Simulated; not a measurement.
# Pd6Hg10, PBEsol: a self-consistent calculation at fixed positions

Program: an electronic-structure code (development build), plane waves with its own PAW datasets. The cell is a known structure type with other elements put in, at an estimated volume. It was generated, and needn't be a real material.

## Input

Lengths are in Å, energies in eV and positions fractional. Keys for the starting density, mixing and convergence are left out.

```yaml
crystal:
  lattice:
    - [0.0, 0.0, 5.34785]
    - [5.35984, -5.35984, 2.673925]
    - [5.35984, 5.35984, -2.673925]
  atoms:
    - { symbol: Pd, position: [0.667, 0.5, 0.834] }
    - { symbol: Pd, position: [0.167, 0.166, 0.5] }
    - { symbol: Pd, position: [0.333, 0.5, 0.166] }
    - { symbol: Pd, position: [0.833, 0.834, 0.5] }
    - { symbol: Pd, position: [0.25, 0.0, 0.0] }
    - { symbol: Pd, position: [0.75, 0.0, 0.0] }
    - { symbol: Hg, position: [0.2249, 0.8534, 0.3032] }
    - { symbol: Hg, position: [0.0783, 0.6968, 0.8534] }
    - { symbol: Hg, position: [0.7751, 0.1466, 0.6968] }
    - { symbol: Hg, position: [0.9217, 0.3032, 0.1466] }
    - { symbol: Hg, position: [0.2751, 0.3032, 0.8534] }
    - { symbol: Hg, position: [0.4217, 0.8534, 0.6968] }
    - { symbol: Hg, position: [0.7249, 0.6968, 0.1466] }
    - { symbol: Hg, position: [0.5783, 0.1466, 0.3032] }
    - { symbol: Hg, position: [0.75, 0.5, 0.5] }
    - { symbol: Hg, position: [0.25, 0.5, 0.5] }
kpoints:
  mp_grid: { grid: [4, 3, 3], shift: [0.5, 0.0, 0.0] }
magnetization:
  spin_polarized: false
scf:
  occupations: { method: fermi_dirac }
  lower_state_search: "off"
hamiltonian:
  pseudopotentials: { kind: paw }
  xc: pbesol
basis:
  ecutwfc: 420
```

## Result

- Free energy: -178121.7758 eV per cell, -11132.6110 eV per atom (its zero depends on the PAW datasets)
- Energy extrapolated to zero smearing: -178121.6874 eV per cell
- Valence electrons: 308
- k-points at the start of the run: 12
- Spin: not polarised

Electrons near each atom are the smooth valence density's integral over a sphere (radii in Å: Pd 1.40, Hg 1.40). The spheres may overlap, only waves up to 11 Å⁻¹ are summed, and the values aren't ionic charges.

| Atom | Electrons |
|---|---|
| Pd 1 | 17.20 |
| Pd 2 | 17.20 |
| Pd 3 | 17.20 |
| Pd 4 | 17.20 |
| Pd 5 | 17.30 |
| Pd 6 | 17.30 |
| Hg 7 | 18.57 |
| Hg 8 | 18.57 |
| Hg 9 | 18.57 |
| Hg 10 | 18.57 |
| Hg 11 | 18.57 |
| Hg 12 | 18.57 |
| Hg 13 | 18.57 |
| Hg 14 | 18.57 |
| Hg 15 | 18.69 |
| Hg 16 | 18.69 |

Long-wave Fourier components of the smooth valence density, as its integral over the cell times exp(-iG·r), in electrons:

| h k l | d, Å | Re | Im |
|---|---|---|---|
| 0 0 1 | 7.580 | 0.46 | 0.00 |
| 0 1 0 | 7.580 | 0.46 | 0.00 |
| 0 1 1 | 5.360 | 6.79 | 0.00 |
| 0 1 -1 | 5.360 | 6.79 | 0.00 |
| 0 0 2 | 3.790 | 8.50 | 0.00 |
| 0 2 0 | 3.790 | 8.50 | 0.00 |
| 1 0 1 | 3.570 | -1.09 | 0.00 |
| 1 0 -2 | 3.570 | 1.08 | 0.00 |
| 1 1 1 | 3.570 | 1.09 | 0.00 |
| 1 1 -2 | 3.570 | -1.08 | 0.00 |
| 1 2 0 | 3.570 | -1.08 | 0.00 |
| 1 2 -1 | 3.570 | 1.08 | 0.00 |
| 1 -1 0 | 3.570 | 1.09 | 0.00 |
| 1 -1 -1 | 3.570 | -1.09 | 0.00 |

This state isn't known to be the ground state.
